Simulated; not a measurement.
# K2NiO2, HSE06: a self-consistent calculation at fixed positions

Program: an electronic-structure code (development build), plane waves with its own PAW datasets. The cell matches entry 1530497 of the Crystallography Open Database, at 1.019 times its volume per atom.

## Input

Lengths are in Å, energies in eV and positions fractional. Keys for the starting density, mixing and convergence are left out.

```yaml
crystal:
  lattice:
    - [0.0, 3.97749, 0.0]
    - [3.97749, 0.0, 0.0]
    - [1.988745, 1.988745, -6.459296]
  atoms:
    - { symbol: K, position: [0.6574, 0.6574, 0.6852] }
    - { symbol: K, position: [0.3426, 0.3426, 0.3148] }
    - { symbol: Ni, position: [0.0, 0.0, 0.0] }
    - { symbol: O, position: [0.8686, 0.8686, 0.2628] }
    - { symbol: O, position: [0.1314, 0.1314, 0.7372] }
kpoints:
  mp_grid: { grid: [3, 3, 2], shift: [0, 0, 0] }
magnetization:
  spin_polarized: false
scf:
  occupations: { method: gaussian, width: 0.2321 }
hamiltonian:
  pseudopotentials: { kind: paw }
  xc: hse06
basis:
  ecutwfc: 420
```

## Result

The hybrid ran on the mesh above. Its free energy and density were then corrected to a 5×5×3 mesh, by adding the change that a PBE run showed between the two meshes.

- Free energy: -10049.2746 eV per cell, -2009.8549 eV per atom (its zero depends on the PAW datasets)
- Valence electrons: 48
- k-points at the start of the run: 8
- Spin: not polarised

Electrons near each atom are the smooth valence density's integral over a sphere (radii in Å: K 1.40, Ni 1.38, O 0.95). The spheres may overlap, only waves up to 11 Å⁻¹ are summed, and the values aren't ionic charges.

| Atom | Electrons |
|---|---|
| K 1 | 7.85 |
| K 2 | 7.85 |
| Ni 3 | 18.63 |
| O 4 | 5.66 |
| O 5 | 5.66 |

Long-wave Fourier components of the smooth valence density, as its integral over the cell times exp(-iG·r), in electrons:

| h k l | d, Å | Re | Im |
|---|---|---|---|
| 0 0 1 | 6.459 | 9.75 | 0.00 |
| 0 1 0 | 3.801 | 15.2 | 0.00 |
| 0 1 1 | 3.801 | 15.2 | 0.00 |
| 1 0 0 | 3.801 | 15.2 | 0.00 |
| 1 0 1 | 3.801 | 15.2 | 0.00 |
| 0 0 2 | 3.230 | -2.92 | 0.00 |
| 0 1 2 | 2.922 | 16.0 | 0.00 |
| 0 1 -1 | 2.922 | 16.0 | 0.00 |
| 1 0 2 | 2.922 | 16.0 | 0.00 |
| 1 0 -1 | 2.922 | 16.0 | 0.00 |
| 1 1 1 | 2.812 | 31.0 | 0.00 |
| 1 -1 0 | 2.812 | 31.4 | 0.00 |
| 1 1 0 | 2.579 | 8.21 | 0.00 |
| 1 1 2 | 2.579 | 8.21 | 0.00 |

This state isn't known to be the ground state.
